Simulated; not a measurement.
# W2N4, PBE: a self-consistent calculation at fixed positions

Program: an electronic-structure code (development build), plane waves with its own PAW datasets. The cell is a known structure type with other elements put in, then strained and with its atoms displaced. It was generated, and needn't be a real material.

## Input

Lengths are in Å, energies in eV and positions fractional. Keys for the starting density, mixing and convergence are left out.

```yaml
crystal:
  lattice:
    - [-2.235959, 2.180765, 2.53022]
    - [2.259503, -2.193571, 2.5616]
    - [2.182527, 2.140139, -2.541275]
  atoms:
    - { symbol: W, position: [0.22502, 0.247119, 0.966291] }
    - { symbol: W, position: [0.768868, 0.764168, 0.01054] }
    - { symbol: "N", position: [0.12456, 0.6392, 0.754788] }
    - { symbol: "N", position: [0.643497, 0.878782, 0.487939] }
    - { symbol: "N", position: [0.868168, 0.360207, 0.214705] }
    - { symbol: "N", position: [0.368057, 0.12379, 0.505076] }
kpoints:
  mp_grid: { grid: [6, 5, 6], shift: [0.5, 0.0, 0.5] }
magnetization:
  spin_polarized: false
scf:
  occupations: { method: cold, width: 0.0233 }
  lower_state_search: "off"
hamiltonian:
  pseudopotentials: { kind: paw }
  xc: pbe
basis:
  ecutwfc: 420
```

## Result

- Free energy: -22301.3747 eV per cell, -3716.8958 eV per atom (its zero depends on the PAW datasets)
- Energy extrapolated to zero smearing: -22301.3747 eV per cell
- Valence electrons: 48
- k-points at the start of the run: 90
- Spin: not polarised

Electrons near each atom are the smooth valence density's integral over a sphere (radii in Å: W 1.40, N 1.02). The spheres may overlap, only waves up to 11 Å⁻¹ are summed, and the values aren't ionic charges.

| Atom | Electrons |
|---|---|
| W 1 | 13.45 |
| W 2 | 13.40 |
| N 3 | 5.11 |
| N 4 | 5.20 |
| N 5 | 5.13 |
| N 6 | 5.15 |

Long-wave Fourier components of the smooth valence density, as its integral over the cell times exp(-iG·r), in electrons:

| h k l | d, Å | Re | Im |
|---|---|---|---|
| 0 1 0 | 3.362 | 1.50 | -0.09 |
| 1 0 -1 | 3.332 | -0.17 | 0.08 |
| 0 1 -1 | 3.302 | -1.93 | -0.14 |
| 1 0 0 | 3.286 | 2.58 | 0.31 |
| 1 -1 0 | 3.135 | 9.00 | 0.68 |
| 0 0 1 | 3.059 | 8.99 | 1.03 |
| 1 1 -1 | 2.546 | -0.42 | 0.28 |
| 1 -1 -1 | 2.220 | 7.98 | -0.07 |
| 1 -1 1 | 2.160 | 8.48 | 1.11 |
| 0 2 -1 | 1.986 | -11.8 | 1.47 |
| 2 0 -1 | 1.967 | -10.3 | 0.36 |
| 1 1 0 | 1.960 | -10.7 | 0.30 |
| 1 1 -2 | 1.954 | -10.4 | 1.42 |
| 1 -2 0 | 1.864 | 4.77 | -0.03 |

This state isn't known to be the ground state.
